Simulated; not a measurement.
# Sn2S2Ni3, PBE: a self-consistent calculation at fixed positions

Program: an electronic-structure code (development build), plane waves with its own PAW datasets. The cell is strained, with displaced atoms. It was generated, and needn't be a real material.

## Input

Lengths are in Å, energies in eV and positions fractional. Keys for the starting density, mixing and convergence are left out.

```yaml
crystal:
  lattice:
    - [2.770667, 1.586321, 4.485243]
    - [-2.822941, 1.62137, 4.505142]
    - [0.004216, -3.201278, 4.492892]
  atoms:
    - { symbol: Sn, position: [0.497036, 0.480111, 0.515648] }
    - { symbol: S, position: [0.27508, 0.18222, 0.204579] }
    - { symbol: S, position: [0.781104, 0.776715, 0.812822] }
    - { symbol: Ni, position: [0.477516, 0.515233, 0.028799] }
    - { symbol: Ni, position: [0.006725, 0.47654, 0.477982] }
    - { symbol: Ni, position: [0.509946, 0.023957, 0.454195] }
    - { symbol: Sn, position: [0.967743, 0.016518, 0.013601] }
kpoints:
  mp_grid: { grid: [4, 4, 4], shift: [0.5, 0.0, 0.5] }
magnetization:
  spin_polarized: false
scf:
  occupations: { method: fermi_dirac }
  lower_state_search: "off"
hamiltonian:
  pseudopotentials: { kind: paw }
  xc: pbe
basis:
  ecutwfc: 420
```

## Result

- Free energy: -31373.3091 eV per cell, -4481.9013 eV per atom (its zero depends on the PAW datasets)
- Energy extrapolated to zero smearing: -31373.2451 eV per cell
- Valence electrons: 94
- k-points at the start of the run: 32
- Spin: not polarised

Electrons near each atom are the smooth valence density's integral over a sphere (radii in Å: Sn 1.40, S 1.32, Ni 1.38). The spheres may overlap, only waves up to 11 Å⁻¹ are summed, and the values aren't ionic charges.

| Atom | Electrons |
|---|---|
| Sn 1 | 12.14 |
| S 2 | 5.75 |
| S 3 | 5.30 |
| Ni 4 | 17.92 |
| Ni 5 | 17.68 |
| Ni 6 | 18.12 |
| Sn 7 | 12.19 |

Long-wave Fourier components of the smooth valence density, as its integral over the cell times exp(-iG·r), in electrons:

| h k l | d, Å | Re | Im |
|---|---|---|---|
| 0 1 0 | 4.582 | -13.3 | -5.29 |
| 0 0 1 | 4.525 | -12.4 | -9.51 |
| 1 0 0 | 4.520 | -15.6 | 0.03 |
| 1 1 1 | 4.494 | 41.5 | 3.02 |
| 1 0 1 | 3.930 | -2.56 | 4.51 |
| 0 1 1 | 3.925 | -1.43 | 4.34 |
| 1 1 0 | 3.914 | -2.17 | 5.02 |
| 1 -1 0 | 2.797 | 5.74 | 4.55 |
| 0 1 -1 | 2.795 | 7.59 | 7.01 |
| 1 2 1 | 2.779 | 5.80 | -2.37 |
| 1 0 -1 | 2.765 | 5.87 | -3.84 |
| 1 1 2 | 2.758 | 5.48 | -15.0 |
| 2 1 1 | 2.753 | 4.77 | 3.49 |
| 1 -1 1 | 2.389 | 35.0 | 7.12 |

This state isn't known to be the ground state.
